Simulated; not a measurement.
# CuC2N2Se2, PBE: a self-consistent calculation at fixed positions

Program: an electronic-structure code (development build), plane waves with its own PAW datasets. The cell is a known structure type with other elements put in, at an estimated volume. It was generated, and needn't be a real material.

## Input

Lengths are in Å, energies in eV and positions fractional. Keys for the starting density, mixing and convergence are left out.

```yaml
crystal:
  lattice:
    - [4.051481, 0.0, 0.0]
    - [1.717986, 5.366757, 0.0]
    - [0.539289, 1.143334, 6.149086]
  atoms:
    - { symbol: Cu, position: [0.0, 0.0, 0.0] }
    - { symbol: C, position: [0.22451, 0.51547, 0.78756] }
    - { symbol: C, position: [0.77549, 0.48453, 0.21244] }
    - { symbol: "N", position: [0.84415, 0.28463, 0.15861] }
    - { symbol: "N", position: [0.15585, 0.71537, 0.84139] }
    - { symbol: Se, position: [0.32667, 0.22294, 0.71543] }
    - { symbol: Se, position: [0.67333, 0.77706, 0.28457] }
kpoints:
  mp_grid: { grid: [5, 4, 3], shift: [0.0, 0.0, 0.5] }
magnetization:
  spin_polarized: false
scf:
  occupations: { method: fermi_dirac, width: 0.0275 }
  lower_state_search: "off"
hamiltonian:
  pseudopotentials: { kind: paw }
  xc: pbe
basis:
  ecutwfc: 420
```

## Result

- Free energy: -18830.1727 eV per cell, -2690.0247 eV per atom (its zero depends on the PAW datasets)
- Energy extrapolated to zero smearing: -18830.1666 eV per cell
- Valence electrons: 69
- k-points at the start of the run: 31
- Spin: not polarised

Electrons near each atom are the smooth valence density's integral over a sphere (radii in Å: Cu 1.40, C 1.06, N 1.02, Se 1.40). The spheres may overlap, only waves up to 11 Å⁻¹ are summed, and the values aren't ionic charges.

| Atom | Electrons |
|---|---|
| Cu 1 | 18.65 |
| C 2 | 4.80 |
| C 3 | 4.80 |
| N 4 | 5.30 |
| N 5 | 5.30 |
| Se 6 | 15.37 |
| Se 7 | 15.37 |

Long-wave Fourier components of the smooth valence density, as its integral over the cell times exp(-iG·r), in electrons:

| h k l | d, Å | Re | Im |
|---|---|---|---|
| 0 0 1 | 6.149 | 18.0 | 0.00 |
| 0 1 0 | 5.276 | 13.4 | 0.00 |
| 0 1 1 | 4.424 | 31.1 | 0.00 |
| 1 0 0 | 3.857 | 9.74 | 0.00 |
| 0 1 -1 | 3.685 | -3.94 | 0.00 |
| 1 1 0 | 3.672 | -2.46 | 0.00 |
| 1 1 1 | 3.389 | 6.35 | 0.00 |
| 1 0 1 | 3.308 | 49.1 | 0.00 |
| 1 0 -1 | 3.229 | -9.70 | 0.00 |
| 0 0 2 | 3.075 | -12.2 | 0.00 |
| 1 1 -1 | 2.960 | 36.0 | 0.00 |
| 0 1 2 | 2.897 | 0.60 | 0.00 |
| 1 -1 0 | 2.751 | 23.4 | 0.00 |
| 0 2 0 | 2.638 | -7.02 | 0.00 |

This state isn't known to be the ground state.
